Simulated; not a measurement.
# As2Cu4, r2SCAN: a self-consistent calculation at fixed positions

Program: an electronic-structure code (development build), plane waves with its own PAW datasets. The cell is strained, with displaced atoms. It was generated, and needn't be a real material.

## Input

Lengths are in Å, energies in eV and positions fractional. Keys for the starting density, mixing and convergence are left out.

```yaml
crystal:
  lattice:
    - [3.862671, -0.009431, 0.004224]
    - [-0.009431, 3.893833, 0.113639]
    - [0.006627, 0.178259, 6.222993]
  atoms:
    - { symbol: As, position: [0.94146, 0.631084, 0.729213] }
    - { symbol: As, position: [0.541415, 0.024874, 0.300298] }
    - { symbol: Cu, position: [0.019755, 0.95306, 0.959508] }
    - { symbol: Cu, position: [0.474016, 0.587331, 0.972893] }
    - { symbol: Cu, position: [0.980785, 0.435809, 0.283699] }
    - { symbol: Cu, position: [0.500648, 0.96555, 0.691282] }
kpoints:
  mp_grid: { grid: [5, 5, 3], shift: [0.5, 0.0, 0.5] }
magnetization:
  spin_polarized: false
scf:
  occupations: { method: fermi_dirac, width: 0.0325 }
  lower_state_search: "off"
hamiltonian:
  pseudopotentials: { kind: paw }
  xc: r2scan
basis:
  ecutwfc: 500
```

## Result

- Free energy: -36251.3527 eV per cell, -6041.8921 eV per atom (its zero depends on the PAW datasets)
- Energy extrapolated to zero smearing: -36251.3492 eV per cell
- Valence electrons: 106
- k-points at the start of the run: 38
- Spin: not polarised

Electrons near each atom are the smooth valence density's integral over a sphere (radii in Å: As 1.40, Cu 1.40). The spheres may overlap, only waves up to 11 Å⁻¹ are summed, and the values aren't ionic charges.

| Atom | Electrons |
|---|---|
| As 1 | 14.76 |
| As 2 | 14.01 |
| Cu 3 | 19.16 |
| Cu 4 | 18.88 |
| Cu 5 | 18.38 |
| Cu 6 | 18.99 |

Long-wave Fourier components of the smooth valence density, as its integral over the cell times exp(-iG·r), in electrons:

| h k l | d, Å | Re | Im |
|---|---|---|---|
| 0 0 1 | 6.215 | 18.5 | 7.23 |
| 0 1 0 | 3.889 | 6.14 | 17.0 |
| 1 0 0 | 3.863 | -0.42 | 4.56 |
| 0 1 1 | 3.386 | -24.5 | 23.6 |
| 1 0 1 | 3.284 | 5.43 | -13.9 |
| 1 0 -1 | 3.277 | 2.57 | 1.93 |
| 0 1 -1 | 3.214 | 17.1 | -0.10 |
| 0 0 2 | 3.108 | -15.8 | 11.7 |
| 1 -1 0 | 2.747 | -16.6 | 2.67 |
| 1 1 0 | 2.734 | -16.1 | -4.92 |
| 1 -1 -1 | 2.550 | 22.5 | -8.13 |
| 1 1 1 | 2.542 | 31.5 | 2.43 |
| 0 1 2 | 2.499 | 3.01 | 2.87 |
| 1 -1 1 | 2.477 | 41.5 | 12.4 |

This state isn't known to be the ground state.
